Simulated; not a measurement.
# IrRb2F6, LDA with spin-orbit coupling: a self-consistent calculation at fixed positions

Program: an electronic-structure code (development build), plane waves with its own PAW datasets. The cell matches entry 2216659 of the Crystallography Open Database, at 1.012 times its volume per atom.

## Input

Lengths are in Å, energies in eV and positions fractional. Keys for the starting density, mixing and convergence are left out.

```yaml
crystal:
  lattice:
    - [2.997806, 5.192352, 0.0]
    - [-2.997806, 5.192352, 0.0]
    - [0.0, 0.0, 4.813016]
  atoms:
    - { symbol: Ir, position: [0.0, 0.0, 0.5] }
    - { symbol: Rb, position: [0.6667, 0.6666, 0.20338] }
    - { symbol: Rb, position: [0.3333, 0.3334, 0.79662] }
    - { symbol: F, position: [0.15652, 0.15648, 0.2798] }
    - { symbol: F, position: [0.687, 0.15652, 0.2798] }
    - { symbol: F, position: [0.15648, 0.687, 0.2798] }
    - { symbol: F, position: [0.313, 0.84352, 0.7202] }
    - { symbol: F, position: [0.84352, 0.84348, 0.7202] }
    - { symbol: F, position: [0.84348, 0.313, 0.7202] }
kpoints:
  mp_grid: { grid: [4, 4, 4], shift: [0.0, 0.0, 0.5] }
magnetization:
  noncollinear: true
  spin_orbit: true
scf:
  occupations: { method: fermi_dirac, width: 0.075 }
hamiltonian:
  pseudopotentials: { kind: paw_fr }
  xc: lda
basis:
  ecutwfc: 420
```

## Result

- Free energy: -22802.4384 eV per cell, -2533.6043 eV per atom (its zero depends on the PAW datasets)
- Energy extrapolated to zero smearing: -22802.3870 eV per cell
- Valence electrons: 77
- k-points at the start of the run: 20
- Spin: spinor wavefunctions, with every site's spin moment under 0.01 μB

Electrons near each atom are the smooth valence density's integral over a sphere (radii in Å: Ir 1.40, Rb 1.40, F 0.96). The spheres may overlap, only waves up to 11 Å⁻¹ are summed, and the values aren't ionic charges.

| Atom | Electrons |
|---|---|
| Ir 1 | 16.57 |
| Rb 2 | 7.42 |
| Rb 3 | 7.42 |
| F 4 | 6.69 |
| F 5 | 6.69 |
| F 6 | 6.69 |
| F 7 | 6.69 |
| F 8 | 6.69 |
| F 9 | 6.69 |

Long-wave Fourier components of the smooth valence density, as its integral over the cell times exp(-iG·r), in electrons:

| h k l | d, Å | Re | Im |
|---|---|---|---|
| 0 1 0 | 5.192 | 16.4 | 0.00 |
| 1 0 0 | 5.192 | 16.4 | 0.00 |
| 1 1 0 | 5.192 | 16.4 | 0.00 |
| 0 0 1 | 4.813 | -16.7 | 0.00 |
| 0 1 1 | 3.530 | -14.3 | 0.00 |
| 0 1 -1 | 3.530 | -13.8 | 0.00 |
| 1 0 1 | 3.530 | -14.3 | 0.00 |
| 1 0 -1 | 3.530 | -13.8 | 0.00 |
| 1 1 1 | 3.530 | -13.8 | 0.00 |
| 1 1 -1 | 3.530 | -14.3 | 0.00 |
| 1 2 0 | 2.998 | 7.48 | -0.01 |
| 1 -1 0 | 2.998 | 7.48 | -0.01 |
| 2 1 0 | 2.998 | 7.48 | 0.01 |
| 0 2 0 | 2.596 | -9.70 | 0.00 |

This state isn't known to be the ground state.
